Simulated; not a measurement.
# H4S3O4Zn, r2SCAN: a self-consistent calculation at fixed positions

Program: an electronic-structure code (development build), plane waves with its own PAW datasets. The cell is a stack of two films. It was generated, and needn't be a real material.

## Input

Lengths are in Å, energies in eV and positions fractional. Keys for the starting density, mixing and convergence are left out.

```yaml
crystal:
  lattice:
    - [4.396761, -0.005128, -0.141769]
    - [2.202821, -3.909139, -0.021974]
    - [-0.329854, -0.131405, 11.08955]
  atoms:
    - { symbol: H, position: [0.226791, 0.636453, 0.091742] }
    - { symbol: H, position: [0.586307, 0.979862, 0.334531] }
    - { symbol: H, position: [0.893549, 0.334248, 0.223174] }
    - { symbol: H, position: [0.222457, 0.64211, 0.459904] }
    - { symbol: S, position: [0.860055, 0.324239, 0.02996] }
    - { symbol: S, position: [0.23459, 0.637848, 0.272201] }
    - { symbol: S, position: [0.134004, 0.629617, 0.889728] }
    - { symbol: O, position: [0.994609, 0.458741, 0.840552] }
    - { symbol: O, position: [0.791738, 0.30452, 0.600546] }
    - { symbol: O, position: [0.988799, 0.955529, 0.844627] }
    - { symbol: O, position: [0.467972, 0.441918, 0.833141] }
    - { symbol: Zn, position: [0.797073, 0.294327, 0.772362] }
kpoints:
  mp_grid: { grid: [5, 5, 2], shift: [0.5, 0.0, 0.5] }
magnetization:
  spin_polarized: false
scf:
  occupations: { method: fermi_dirac }
  lower_state_search: "off"
hamiltonian:
  pseudopotentials: { kind: paw }
  xc: r2scan
basis:
  ecutwfc: 500
```

## Result

- Free energy: -8353.3910 eV per cell, -696.1159 eV per atom (its zero depends on the PAW datasets)
- Energy extrapolated to zero smearing: -8353.2480 eV per cell
- Valence electrons: 58
- k-points at the start of the run: 25
- Spin: not polarised

Electrons near each atom are the smooth valence density's integral over a sphere (radii in Å: H 0.66, S 1.32, O 0.95, Zn 1.40). The spheres may overlap, only waves up to 11 Å⁻¹ are summed, and the values aren't ionic charges.

| Atom | Electrons |
|---|---|
| H 1 | 0.40 |
| H 2 | 0.36 |
| H 3 | 0.41 |
| H 4 | 0.36 |
| S 5 | 4.94 |
| S 6 | 4.83 |
| S 7 | 10.68 |
| O 8 | 6.56 |
| O 9 | 5.35 |
| O 10 | 6.45 |
| O 11 | 6.39 |
| Zn 12 | 16.20 |

Long-wave Fourier components of the smooth valence density, as its integral over the cell times exp(-iG·r), in electrons:

| h k l | d, Å | Re | Im |
|---|---|---|---|
| 0 0 1 | 11.071 | 14.7 | 24.2 |
| 0 0 2 | 5.535 | -14.8 | 16.3 |
| 0 1 0 | 3.906 | -15.9 | -13.2 |
| 1 1 0 | 3.833 | 20.6 | -1.90 |
| 1 0 0 | 3.822 | 14.0 | 9.62 |
| 0 1 1 | 3.712 | 8.93 | -6.45 |
| 0 0 3 | 3.690 | -14.4 | 1.56 |
| 1 0 -1 | 3.688 | 18.6 | -9.65 |
| 1 1 -1 | 3.670 | -2.39 | -9.39 |
| 0 1 -1 | 3.655 | -17.8 | 6.51 |
| 1 1 1 | 3.576 | 5.19 | 13.1 |
| 1 0 1 | 3.541 | -5.80 | 6.05 |
| 1 0 -2 | 3.247 | -7.25 | -7.83 |
| 0 1 2 | 3.229 | 0.05 | 0.47 |

This state isn't known to be the ground state.
